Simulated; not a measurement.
# Co6V2, a composed functional +U: a self-consistent calculation at fixed positions

Program: an electronic-structure code (development build), plane waves with its own PAW datasets. The cell is a known structure type with other elements put in, at an estimated volume. It was generated, and needn't be a real material.

## Input

Lengths are in Å, energies in eV and positions fractional. Keys for the starting density, mixing and convergence are left out.

```yaml
crystal:
  lattice:
    - [2.491453, 4.315323, 0.0]
    - [-2.491453, 4.315323, 0.0]
    - [0.0, 0.0, 4.009682]
  atoms:
    - { symbol: Co, position: [0.833, 0.833, 0.25] }
    - { symbol: Co, position: [0.167, 0.666, 0.75] }
    - { symbol: Co, position: [0.334, 0.833, 0.25] }
    - { symbol: Co, position: [0.167, 0.167, 0.75] }
    - { symbol: Co, position: [0.833, 0.334, 0.25] }
    - { symbol: Co, position: [0.666, 0.167, 0.75] }
    - { symbol: V, position: [0.3333, 0.3334, 0.25] }
    - { symbol: V, position: [0.6666, 0.6667, 0.75] }
kpoints:
  mp_grid: { grid: [4, 4, 5], shift: [0.0, 0.0, 0.5] }
magnetization:
  spin_polarized: false
scf:
  occupations: { method: gaussian, width: 0.1409 }
  lower_state_search: "off"
hamiltonian:
  pseudopotentials: { kind: paw }
  xc: { exchange: r2scan, correlation: pbesol }
  hubbard:
    projectors: all-electron-ortho-atomic
    sites:
      - { species: Co, l: d, u_eff: 3.03 }
      - { species: V, l: d, u_eff: 3.71 }
basis:
  ecutwfc: 500
```

## Result

- Free energy: -36632.1257 eV per cell, -4579.0157 eV per atom (its zero depends on the PAW datasets)
- Energy extrapolated to zero smearing: -36632.0934 eV per cell
- Valence electrons: 128
- k-points at the start of the run: 21
- Spin: not polarised

Electrons near each atom are the smooth valence density's integral over a sphere (radii in Å: Co 1.39, V 1.40). The spheres may overlap, only waves up to 11 Å⁻¹ are summed, and the values aren't ionic charges.

| Atom | Electrons |
|---|---|
| Co 1 | 17.35 |
| Co 2 | 17.35 |
| Co 3 | 17.35 |
| Co 4 | 17.35 |
| Co 5 | 17.35 |
| Co 6 | 17.35 |
| V 7 | 12.73 |
| V 8 | 12.73 |

Eigenvalues of the Hubbard occupation matrices (for one spin):

- Co 1 3d: 0.72 0.72 0.76 0.89 0.90
- Co 2 3d: 0.72 0.72 0.76 0.89 0.90
- Co 3 3d: 0.72 0.72 0.76 0.89 0.90
- Co 4 3d: 0.72 0.72 0.76 0.89 0.90
- Co 5 3d: 0.72 0.72 0.76 0.89 0.90
- Co 6 3d: 0.72 0.72 0.76 0.89 0.90
- V 7 3d: 0.37 0.38 0.38 0.40 0.41
- V 8 3d: 0.37 0.38 0.38 0.40 0.41

Long-wave Fourier components of the smooth valence density, as its integral over the cell times exp(-iG·r), in electrons:

| h k l | d, Å | Re | Im |
|---|---|---|---|
| 0 1 0 | 4.315 | 4.16 | 0.00 |
| 1 0 0 | 4.315 | 4.16 | 0.00 |
| 1 1 0 | 4.315 | 4.17 | 0.00 |
| 0 1 1 | 2.937 | 7.74 | 0.00 |
| 0 1 -1 | 2.937 | -7.74 | 0.00 |
| 1 0 1 | 2.937 | 7.74 | 0.00 |
| 1 0 -1 | 2.937 | -7.74 | 0.00 |
| 1 1 1 | 2.937 | -7.74 | 0.00 |
| 1 1 -1 | 2.937 | 7.74 | 0.00 |
| 1 -1 0 | 2.491 | -8.55 | 0.01 |
| 1 2 0 | 2.491 | -8.54 | 0.00 |
| 2 1 0 | 2.491 | -8.54 | 0.00 |
| 0 2 0 | 2.158 | -36.7 | 0.00 |
| 2 0 0 | 2.158 | -36.7 | 0.00 |

This state isn't known to be the ground state.
